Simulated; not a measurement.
# Ir6Sc2Si2, PBE +U: a self-consistent calculation at fixed positions

Program: an electronic-structure code (development build), plane waves with its own PAW datasets. The cell is disordered. It was generated, and needn't be a real material.

## Input

Lengths are in Å, energies in eV and positions fractional. Keys for the starting density, mixing and convergence are left out.

```yaml
crystal:
  lattice:
    - [6.13278, 1.594735, -0.221995]
    - [0.501029, 4.933411, -0.638004]
    - [1.626408, -0.133506, 5.601954]
  atoms:
    - { symbol: Ir, position: [0.929015, 0.992202, 0.873916] }
    - { symbol: Ir, position: [0.178648, 0.111339, 0.170697] }
    - { symbol: Ir, position: [0.985622, 0.477457, 0.936238] }
    - { symbol: Ir, position: [0.303333, 0.820917, 0.522996] }
    - { symbol: Ir, position: [0.730698, 0.352105, 0.279107] }
    - { symbol: Ir, position: [0.96231, 0.651542, 0.372976] }
    - { symbol: Sc, position: [0.591146, 0.101326, 0.639341] }
    - { symbol: Sc, position: [0.383793, 0.524656, 0.070459] }
    - { symbol: Si, position: [0.618057, 0.59863, 0.686404] }
    - { symbol: Si, position: [0.221018, 0.324785, 0.531677] }
kpoints:
  mp_grid: { grid: [3, 4, 3], shift: [0.5, 0.5, 0.0] }
magnetization:
  spin_polarized: false
scf:
  occupations: { method: fermi_dirac }
  lower_state_search: "off"
hamiltonian:
  pseudopotentials: { kind: paw }
  xc: pbe
  hubbard:
    projectors: all-electron-ortho-atomic
    sites: [{ species: Ir, l: d, u: 3.34, j: 0.63 }]
basis:
  ecutwfc: 420
```

## Result

- Free energy: -77141.3679 eV per cell, -7714.1368 eV per atom (its zero depends on the PAW datasets)
- Energy extrapolated to zero smearing: -77141.2448 eV per cell
- Valence electrons: 132
- k-points at the start of the run: 18
- Spin: not polarised

Electrons near each atom are the smooth valence density's integral over a sphere (radii in Å: Ir 1.40, Sc 1.40, Si 1.40). The spheres may overlap, only waves up to 11 Å⁻¹ are summed, and the values aren't ionic charges.

| Atom | Electrons |
|---|---|
| Ir 1 | 16.13 |
| Ir 2 | 16.28 |
| Ir 3 | 16.33 |
| Ir 4 | 16.25 |
| Ir 5 | 16.38 |
| Ir 6 | 16.37 |
| Sc 7 | 10.03 |
| Sc 8 | 9.90 |
| Si 9 | 3.81 |
| Si 10 | 4.11 |

Eigenvalues of the Hubbard occupation matrices (for one spin):

- Ir 1 5d: 0.74 0.77 0.82 0.84 0.85
- Ir 2 5d: 0.71 0.80 0.83 0.85 0.89
- Ir 3 5d: 0.75 0.76 0.79 0.86 0.87
- Ir 4 5d: 0.75 0.78 0.80 0.86 0.89
- Ir 5 5d: 0.74 0.77 0.80 0.85 0.88
- Ir 6 5d: 0.75 0.78 0.82 0.84 0.87

Long-wave Fourier components of the smooth valence density, as its integral over the cell times exp(-iG·r), in electrons:

| h k l | d, Å | Re | Im |
|---|---|---|---|
| 1 0 0 | 5.683 | 25.3 | -3.40 |
| 0 0 1 | 5.543 | 1.89 | -13.1 |
| 1 0 1 | 4.714 | 13.4 | -2.94 |
| 0 1 0 | 4.573 | -4.00 | -1.97 |
| 1 1 0 | 4.527 | 8.75 | -6.19 |
| 0 1 -1 | 3.976 | 1.06 | -31.4 |
| 1 1 1 | 3.537 | -13.8 | -2.24 |
| 1 0 -1 | 3.492 | 19.4 | 3.44 |
| 1 1 -1 | 3.476 | 13.7 | 0.86 |
| 0 1 1 | 3.203 | -12.1 | -0.33 |
| 1 -1 1 | 3.076 | 4.47 | 12.0 |
| 1 -1 0 | 3.032 | -13.0 | -11.9 |
| 2 1 0 | 2.992 | -29.7 | 2.24 |
| 2 0 1 | 2.894 | 8.22 | 21.1 |

This state isn't known to be the ground state.
